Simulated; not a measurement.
# Lu7Te2Pd2, r2SCAN +U: a self-consistent calculation at fixed positions

Program: an electronic-structure code (development build), plane waves with its own PAW datasets. The cell is a slab in vacuum. It was generated, and needn't be a real material.

## Input

Lengths are in Å, energies in eV and positions fractional. Keys for the starting density, mixing and convergence are left out.

```yaml
crystal:
  lattice:
    - [3.826602, 0.0, 0.0]
    - [0.22707, -14.841616, 0.0]
    - [0.0, 0.0, 20.4991829]
  atoms:
    - { symbol: Lu, position: [0.787445, 0.212267, 0.48258642], spin: 0.0 }
    - { symbol: Te, position: [0.761957, 0.727829, 0.58534933], spin: 0.0 }
    - { symbol: Lu, position: [0.268633, 0.36739, 0.58443476], spin: 0.0 }
    - { symbol: Lu, position: [0.241491, 0.079347, 0.58120848], spin: 0.0 }
    - { symbol: Pd, position: [0.772252, 0.987805, 0.5096492], spin: 1.0 }
    - { symbol: Pd, position: [0.765812, 0.456253, 0.51315427], spin: -1.0 }
    - { symbol: Lu, position: [0.277757, 0.3919, 0.42502055], spin: 0.0 }
    - { symbol: Lu, position: [0.292909, 0.031932, 0.42232502], spin: 0.0 }
    - { symbol: Lu, position: [0.282301, 0.587831, 0.51812123], spin: 0.0 }
    - { symbol: Lu, position: [0.267109, 0.850708, 0.51585691], spin: 0.0 }
    - { symbol: Te, position: [0.265774, 0.709617, 0.41465067], spin: 0.0 }
kpoints:
  mp_grid: { grid: [5, 2, 1], shift: [0.0, 0.0, 0.0] }
magnetization:
  spin_polarized: true
scf:
  occupations: { method: methfessel_paxton, width: 0.0162 }
hamiltonian:
  pseudopotentials: { kind: paw }
  xc: r2scan
  hubbard:
    projectors: all-electron-ortho-atomic
    sites: [{ species: Pd, l: d, u_eff: 1.09 }]
efield:
  axis: 3
  dipole_correction: true
basis:
  ecutwfc: 500
```

## Result

- Free energy: -131167.2238 eV per cell, -11924.2931 eV per atom (its zero depends on the PAW datasets)
- Energy extrapolated to zero smearing: -131167.2238 eV per cell
- Valence electrons: 243
- k-points at the start of the run: 6
- Spin: collinear

Electrons near each atom are the smooth valence density's integral over a sphere (radii in Å: Lu 1.40, Te 1.40, Pd 1.40). The spheres may overlap, only waves up to 11 Å⁻¹ are summed, and the values aren't ionic charges. The spin moments are the program's own, from other spheres that don't overlap.

| Atom | Electrons | Spin moment, μB |
|---|---|---|
| Lu 1 | 22.72 | 0.08 |
| Te 2 | 14.24 | -0.01 |
| Lu 3 | 22.78 | -0.08 |
| Lu 4 | 22.80 | -0.01 |
| Pd 5 | 17.59 | 0.01 |
| Pd 6 | 17.57 | 0.00 |
| Lu 7 | 22.78 | -0.03 |
| Lu 8 | 22.84 | 0.03 |
| Lu 9 | 22.87 | -0.04 |
| Lu 10 | 22.85 | -0.02 |
| Te 11 | 14.15 | -0.01 |

Long-wave Fourier components of the smooth valence density, as its integral over the cell times exp(-iG·r), in electrons:

| h k l | d, Å | Re | Im |
|---|---|---|---|
| 0 0 1 | 20.499 | -223 | 6.89 |
| 0 1 0 | 14.842 | 3.84 | -14.0 |
| 0 1 1 | 12.022 | -3.85 | 10.7 |
| 0 1 -1 | 12.022 | -3.26 | 13.6 |
| 0 0 2 | 10.250 | 171 | -12.0 |
| 0 1 2 | 8.434 | 4.97 | -4.42 |
| 0 1 -2 | 8.434 | 0.49 | -9.67 |
| 0 2 0 | 7.421 | 22.9 | 7.98 |
| 0 2 1 | 6.978 | -22.1 | -10.4 |
| 0 2 -1 | 6.978 | -22.8 | -4.76 |
| 0 0 3 | 6.833 | -103 | 14.4 |
| 0 1 3 | 6.207 | -8.16 | -3.94 |
| 0 1 -3 | 6.207 | 5.27 | 3.15 |
| 0 2 2 | 6.011 | 20.1 | 10.1 |

This state isn't known to be the ground state.
